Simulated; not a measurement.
# Sb4Fe3As8Cl, r2SCAN: a self-consistent calculation at fixed positions

Program: an electronic-structure code (development build), plane waves with its own PAW datasets. The cell is a known structure type with other elements put in, at an estimated volume. It was generated, and needn't be a real material.

## Input

Lengths are in Å, energies in eV and positions fractional. Keys for the starting density, mixing and convergence are left out.

```yaml
crystal:
  lattice:
    - [4.314022, 0.0, 0.0]
    - [0.0, 4.314022, 0.0]
    - [0.0, 0.0, 16.848897]
  atoms:
    - { symbol: Sb, position: [0.0, 0.0, 0.0] }
    - { symbol: Sb, position: [0.0, 0.0, 0.237] }
    - { symbol: Sb, position: [0.0, 0.0, 0.501] }
    - { symbol: Sb, position: [0.0, 0.0, 0.745] }
    - { symbol: Fe, position: [0.5, 0.5, 0.363] }
    - { symbol: Fe, position: [0.5, 0.5, 0.619] }
    - { symbol: Fe, position: [0.5, 0.5, 0.87] }
    - { symbol: As, position: [0.5, 0.0, 0.339] }
    - { symbol: As, position: [0.0, 0.5, 0.339] }
    - { symbol: As, position: [0.5, 0.5, 0.478] }
    - { symbol: As, position: [0.5, 0.0, 0.607] }
    - { symbol: As, position: [0.0, 0.5, 0.607] }
    - { symbol: As, position: [0.5, 0.5, 0.747] }
    - { symbol: As, position: [0.5, 0.0, 0.915] }
    - { symbol: As, position: [0.0, 0.5, 0.915] }
    - { symbol: Cl, position: [0.5, 0.5, 0.121] }
kpoints:
  mp_grid: { grid: [4, 4, 1], shift: [0.5, 0.5, 0.5] }
magnetization:
  spin_polarized: false
scf:
  occupations: { method: fermi_dirac, width: 0.108 }
  lower_state_search: "off"
hamiltonian:
  pseudopotentials: { kind: paw }
  xc: r2scan
total_charge: -2
basis:
  ecutwfc: 500
```

## Result

- Free energy: -79422.4582 eV per cell, -4963.9036 eV per atom (its zero depends on the PAW datasets)
- Energy extrapolated to zero smearing: -79422.3052 eV per cell
- Valence electrons: 237
- k-points at the start of the run: 3
- Spin: not polarised

Electrons near each atom are the smooth valence density's integral over a sphere (radii in Å: Sb 1.40, Fe 1.40, As 1.40, Cl 1.28). The spheres may overlap, only waves up to 11 Å⁻¹ are summed, and the values aren't ionic charges.

| Atom | Electrons |
|---|---|
| Sb 1 | 13.31 |
| Sb 2 | 13.10 |
| Sb 3 | 13.26 |
| Sb 4 | 13.11 |
| Fe 5 | 17.37 |
| Fe 6 | 17.35 |
| Fe 7 | 16.72 |
| As 8 | 14.51 |
| As 9 | 14.51 |
| As 10 | 14.71 |
| As 11 | 14.56 |
| As 12 | 14.56 |
| As 13 | 14.55 |
| As 14 | 14.49 |
| As 15 | 14.49 |
| Cl 16 | 6.19 |

Long-wave Fourier components of the smooth valence density, as its integral over the cell times exp(-iG·r), in electrons:

| h k l | d, Å | Re | Im |
|---|---|---|---|
| 0 0 1 | 16.849 | -33.6 | 26.8 |
| 0 0 2 | 8.424 | 5.47 | 31.2 |
| 0 0 3 | 5.616 | 29.7 | 36.9 |
| 0 1 0 | 4.314 | -24.9 | 0.00 |
| 1 0 0 | 4.314 | -24.9 | 0.00 |
| 0 0 4 | 4.212 | -27.9 | -5.50 |
| 0 1 1 | 4.179 | 18.3 | -15.4 |
| 0 1 -1 | 4.179 | 18.3 | 15.4 |
| 1 0 1 | 4.179 | 18.3 | -15.4 |
| 1 0 -1 | 4.179 | 18.3 | 15.4 |
| 0 1 2 | 3.840 | 2.19 | -13.4 |
| 0 1 -2 | 3.840 | 2.19 | 13.4 |
| 1 0 2 | 3.840 | 2.19 | -13.4 |
| 1 0 -2 | 3.840 | 2.19 | 13.4 |

This state isn't known to be the ground state.
